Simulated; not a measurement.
# Si2CeAg2, PBE: a self-consistent calculation at fixed positions

Program: an electronic-structure code (development build), plane waves with its own PAW datasets. The cell matches entry 1509775 of the Crystallography Open Database, at 1.016 times its volume per atom.

## Input

Lengths are in Å, energies in eV and positions fractional. Keys for the starting density, mixing and convergence are left out.

```yaml
crystal:
  lattice:
    - [0.0, 4.269017, 0.0]
    - [4.269017, 0.0, 0.0]
    - [2.134508, 2.134508, -5.347579]
  atoms:
    - { symbol: Si, position: [0.378, 0.378, 0.244] }
    - { symbol: Si, position: [0.622, 0.622, 0.756] }
    - { symbol: Ce, position: [0.0, 0.0, 0.0] }
    - { symbol: Ag, position: [0.75, 0.25, 0.5] }
    - { symbol: Ag, position: [0.25, 0.75, 0.5] }
kpoints:
  mp_grid: { grid: [5, 5, 4], shift: [0.5, 0.5, 0.5] }
magnetization:
  spin_polarized: false
scf:
  occupations: { method: fermi_dirac }
  lower_state_search: "off"
hamiltonian:
  pseudopotentials: { kind: paw }
  xc: pbe
basis:
  ecutwfc: 420
```

## Result

- Free energy: -23030.1300 eV per cell, -4606.0260 eV per atom (its zero depends on the PAW datasets)
- Energy extrapolated to zero smearing: -23030.0058 eV per cell
- Valence electrons: 58
- k-points at the start of the run: 30
- Spin: not polarised

Electrons near each atom are the smooth valence density's integral over a sphere (radii in Å: Si 1.40, Ce 1.40, Ag 1.40). The spheres may overlap, only waves up to 11 Å⁻¹ are summed, and the values aren't ionic charges.

| Atom | Electrons |
|---|---|
| Si 1 | 3.42 |
| Si 2 | 3.42 |
| Ce 3 | 9.26 |
| Ag 4 | 18.31 |
| Ag 5 | 18.31 |

Long-wave Fourier components of the smooth valence density, as its integral over the cell times exp(-iG·r), in electrons:

| h k l | d, Å | Re | Im |
|---|---|---|---|
| 0 0 1 | 5.348 | -24.2 | 0.00 |
| 0 1 0 | 3.965 | 3.83 | 0.00 |
| 0 1 1 | 3.965 | 3.83 | 0.00 |
| 1 0 0 | 3.965 | 3.83 | 0.00 |
| 1 0 1 | 3.965 | 3.83 | 0.00 |
| 1 1 1 | 3.019 | -18.7 | 0.00 |
| 1 -1 0 | 3.019 | -18.7 | 0.00 |
| 0 1 -1 | 2.736 | 4.87 | 0.00 |
| 1 0 -1 | 2.736 | 4.87 | 0.00 |
| 0 1 2 | 2.736 | 4.87 | 0.00 |
| 1 0 2 | 2.736 | 4.87 | 0.00 |
| 0 0 2 | 2.674 | 25.1 | 0.00 |
| 1 1 0 | 2.629 | 26.2 | 0.00 |
| 1 1 2 | 2.629 | 26.2 | 0.00 |

This state isn't known to be the ground state.
